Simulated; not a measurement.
# Sn4Dy4I4, r2SCAN: a self-consistent calculation at fixed positions

Program: an electronic-structure code (development build), plane waves with its own PAW datasets. The cell is a known structure type with other elements put in, at an estimated volume. It was generated, and needn't be a real material.

## Input

Lengths are in Å, energies in eV and positions fractional. Keys for the starting density, mixing and convergence are left out.

```yaml
crystal:
  lattice:
    - [8.051872, 0.0, 0.0]
    - [0.0, 5.164312, 0.0]
    - [0.0, 0.0, 8.886531]
  atoms:
    - { symbol: Sn, position: [0.199, 0.25, 0.09] }
    - { symbol: Sn, position: [0.301, 0.75, 0.59] }
    - { symbol: Sn, position: [0.699, 0.25, 0.41] }
    - { symbol: Sn, position: [0.801, 0.75, 0.91] }
    - { symbol: Dy, position: [0.0, 0.25, 0.7] }
    - { symbol: Dy, position: [0.5, 0.75, 0.2] }
    - { symbol: Dy, position: [0.5, 0.25, 0.8] }
    - { symbol: Dy, position: [0.0, 0.75, 0.3] }
    - { symbol: I, position: [0.301, 0.25, 0.41] }
    - { symbol: I, position: [0.199, 0.75, 0.91] }
    - { symbol: I, position: [0.801, 0.25, 0.09] }
    - { symbol: I, position: [0.699, 0.75, 0.59] }
kpoints:
  mp_grid: { grid: [3, 4, 2], shift: [0.0, 0.0, 0.0] }
magnetization:
  spin_polarized: false
scf:
  occupations: { method: gaussian, width: 0.0693 }
  lower_state_search: standard
hamiltonian:
  pseudopotentials: { kind: paw }
  xc: r2scan
basis:
  ecutwfc: 500
```

## Result

- Free energy: -96720.1005 eV per cell, -8060.0084 eV per atom (its zero depends on the PAW datasets)
- Energy extrapolated to zero smearing: -96719.9817 eV per cell
- Valence electrons: 204
- k-points at the start of the run: 12
- Spin: not polarised

Electrons near each atom are the smooth valence density's integral over a sphere (radii in Å: Sn 1.40, Dy 1.40, I 1.40). The spheres may overlap, only waves up to 11 Å⁻¹ are summed, and the values aren't ionic charges.

| Atom | Electrons |
|---|---|
| Sn 1 | 12.27 |
| Sn 2 | 12.27 |
| Sn 3 | 12.27 |
| Sn 4 | 12.27 |
| Dy 5 | 17.73 |
| Dy 6 | 17.73 |
| Dy 7 | 17.73 |
| Dy 8 | 17.73 |
| I 9 | 15.11 |
| I 10 | 15.11 |
| I 11 | 15.11 |
| I 12 | 15.11 |

Long-wave Fourier components of the smooth valence density, as its integral over the cell times exp(-iG·r), in electrons:

| h k l | d, Å | Re | Im |
|---|---|---|---|
| 1 0 1 | 5.967 | 6.83 | 0.00 |
| 1 0 -1 | 5.967 | 6.83 | 0.00 |
| 0 1 1 | 4.465 | 8.58 | 0.00 |
| 0 1 -1 | 4.465 | -8.58 | 0.00 |
| 0 0 2 | 4.443 | -10.1 | 0.00 |
| 2 0 0 | 4.026 | -12.3 | 0.00 |
| 1 1 1 | 3.905 | 7.15 | 0.00 |
| 1 1 -1 | 3.905 | 7.15 | 0.00 |
| 1 -1 1 | 3.905 | -7.15 | 0.00 |
| 1 -1 -1 | 3.905 | -7.15 | 0.00 |
| 1 0 2 | 3.890 | 7.64 | 0.00 |
| 1 0 -2 | 3.890 | -7.64 | 0.00 |
| 2 0 1 | 3.667 | 2.67 | 0.00 |
| 2 0 -1 | 3.667 | -2.67 | 0.00 |

This state isn't known to be the ground state.
